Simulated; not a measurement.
# Rh4Y2Si4, r2SCAN: a self-consistent calculation at fixed positions

Program: an electronic-structure code (development build), plane waves with its own PAW datasets. The cell is a slab in vacuum. It was generated, and needn't be a real material.

## Input

Lengths are in Å, energies in eV and positions fractional. Keys for the starting density, mixing and convergence are left out.

```yaml
crystal:
  lattice:
    - [3.997264, 0.0, 0.0]
    - [0.012916, -4.021735, 0.0]
    - [0.0, 0.0, 20.868427]
  atoms:
    - { symbol: Rh, position: [0.710242, 0.200478, 0.211311] }
    - { symbol: Rh, position: [0.175625, 0.731743, 0.448103] }
    - { symbol: Rh, position: [0.149726, 0.726376, 0.201854] }
    - { symbol: Rh, position: [0.723264, 0.208792, 0.451343] }
    - { symbol: "Y", position: [0.212537, 0.176699, 0.084585] }
    - { symbol: "Y", position: [0.665845, 0.712058, 0.3249] }
    - { symbol: Si, position: [0.70957, 0.683593, 0.146668] }
    - { symbol: Si, position: [0.202859, 0.199102, 0.381996] }
    - { symbol: Si, position: [0.689087, 0.647759, 0.029562] }
    - { symbol: Si, position: [0.224706, 0.174413, 0.257223] }
kpoints:
  mp_grid: { grid: [5, 5, 1], shift: [0.0, 0.5, 0.0] }
magnetization:
  spin_polarized: false
scf:
  occupations: { method: fermi_dirac }
  lower_state_search: "off"
hamiltonian:
  pseudopotentials: { kind: paw }
  xc: r2scan
basis:
  ecutwfc: 500
```

## Result

- Free energy: -35941.0891 eV per cell, -3594.1089 eV per atom (its zero depends on the PAW datasets)
- Energy extrapolated to zero smearing: -35940.9799 eV per cell
- Valence electrons: 106
- k-points at the start of the run: 13
- Spin: not polarised

Electrons near each atom are the smooth valence density's integral over a sphere (radii in Å: Rh 1.40, Y 1.40, Si 1.40). The spheres may overlap, only waves up to 11 Å⁻¹ are summed, and the values aren't ionic charges.

| Atom | Electrons |
|---|---|
| Rh 1 | 16.86 |
| Rh 2 | 16.21 |
| Rh 3 | 16.91 |
| Rh 4 | 16.17 |
| Y 5 | 8.82 |
| Y 6 | 8.82 |
| Si 7 | 4.16 |
| Si 8 | 3.69 |
| Si 9 | 3.11 |
| Si 10 | 4.41 |

Long-wave Fourier components of the smooth valence density, as its integral over the cell times exp(-iG·r), in electrons:

| h k l | d, Å | Re | Im |
|---|---|---|---|
| 0 0 1 | 20.868 | -15.4 | -68.2 |
| 0 0 2 | 10.434 | -3.42 | 0.86 |
| 0 0 3 | 6.956 | -29.6 | -14.2 |
| 0 0 4 | 5.217 | 14.7 | 37.9 |
| 0 0 5 | 4.174 | 17.0 | -30.9 |
| 0 1 0 | 4.022 | 4.89 | 1.23 |
| 1 0 0 | 3.997 | 5.84 | 2.57 |
| 0 1 1 | 3.949 | 2.02 | -6.75 |
| 0 1 -1 | 3.949 | -2.37 | -0.50 |
| 1 0 1 | 3.926 | 2.50 | -8.58 |
| 1 0 -1 | 3.926 | -3.36 | -2.05 |
| 0 1 2 | 3.753 | -5.11 | -5.65 |
| 0 1 -2 | 3.753 | 5.72 | -2.06 |
| 1 0 2 | 3.733 | -5.03 | -8.17 |

This state isn't known to be the ground state.
